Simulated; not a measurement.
# S8CuFeCr4, r2SCAN: a self-consistent calculation at fixed positions

Program: an electronic-structure code (development build), plane waves with its own PAW datasets. The cell is strained, with displaced atoms. It was generated, and needn't be a real material.

## Input

Lengths are in Å, energies in eV and positions fractional. Keys for the starting density, mixing and convergence are left out.

```yaml
crystal:
  lattice:
    - [0.082674, 5.032172, 5.069733]
    - [5.155953, -0.051755, 5.204163]
    - [5.053728, 5.064377, 0.05047]
  atoms:
    - { symbol: S, position: [0.601464, 0.634293, 0.640755] }
    - { symbol: S, position: [0.171759, 0.61305, 0.604699] }
    - { symbol: S, position: [0.58051, 0.607363, 0.170682] }
    - { symbol: S, position: [0.597644, 0.14614, 0.628336] }
    - { symbol: S, position: [0.133345, 0.107282, 0.171271] }
    - { symbol: S, position: [0.582376, 0.140128, 0.092304] }
    - { symbol: S, position: [0.134337, 0.110145, 0.621476] }
    - { symbol: S, position: [0.139011, 0.617283, 0.113804] }
    - { symbol: Cu, position: [0.737443, 0.78439, 0.734329] }
    - { symbol: Fe, position: [0.990871, 0.986524, 0.014378] }
    - { symbol: Cr, position: [0.388714, 0.339733, 0.383049] }
    - { symbol: Cr, position: [0.859671, 0.392661, 0.341538] }
    - { symbol: Cr, position: [0.378676, 0.360897, 0.8584] }
    - { symbol: Cr, position: [0.340205, 0.89335, 0.398404] }
kpoints:
  mp_grid: { grid: [3, 3, 3], shift: [0.5, 0.5, 0.0] }
magnetization:
  spin_polarized: false
scf:
  occupations: { method: fermi_dirac }
  lower_state_search: "off"
hamiltonian:
  pseudopotentials: { kind: paw }
  xc: r2scan
basis:
  ecutwfc: 500
```

## Result

- Free energy: -31895.7817 eV per cell, -2278.2701 eV per atom (its zero depends on the PAW datasets)
- Energy extrapolated to zero smearing: -31895.4341 eV per cell
- Valence electrons: 139
- k-points at the start of the run: 14
- Spin: not polarised

Electrons near each atom are the smooth valence density's integral over a sphere (radii in Å: S 1.32, Cu 1.40, Fe 1.40, Cr 1.40). The spheres may overlap, only waves up to 11 Å⁻¹ are summed, and the values aren't ionic charges.

| Atom | Electrons |
|---|---|
| S 1 | 5.27 |
| S 2 | 5.39 |
| S 3 | 5.35 |
| S 4 | 5.54 |
| S 5 | 5.45 |
| S 6 | 5.42 |
| S 7 | 5.41 |
| S 8 | 5.33 |
| Cu 9 | 18.59 |
| Fe 10 | 15.56 |
| Cr 11 | 13.24 |
| Cr 12 | 13.08 |
| Cr 13 | 13.48 |
| Cr 14 | 13.54 |

Long-wave Fourier components of the smooth valence density, as the integral over the cell of the density times exp(-iG·r), in electrons:

| h k l | d, Å | Re | Im |
|---|---|---|---|
| 0 1 0 | 5.980 | 2.89 | -2.16 |
| 1 1 1 | 5.899 | -7.82 | 0.47 |
| 0 0 1 | 5.822 | -6.77 | -0.95 |
| 1 0 0 | 5.773 | -8.52 | -3.76 |
| 1 1 0 | 5.109 | -1.67 | 4.44 |
| 1 0 1 | 5.074 | 0.66 | -3.23 |
| 0 1 1 | 5.061 | -6.67 | 2.37 |
| 1 2 1 | 3.662 | 27.5 | 2.84 |
| 0 1 -1 | 3.630 | 26.1 | -4.18 |
| 1 -1 0 | 3.589 | 28.0 | -6.10 |
| 1 1 2 | 3.577 | 27.2 | 4.23 |
| 2 1 1 | 3.571 | 28.8 | 3.77 |
| 1 0 -1 | 3.532 | 27.7 | 8.66 |
| 1 2 0 | 3.123 | 22.6 | -19.7 |

This state isn't known to be the ground state. Spin polarisation was switched off, and a magnetic state may lie much lower.
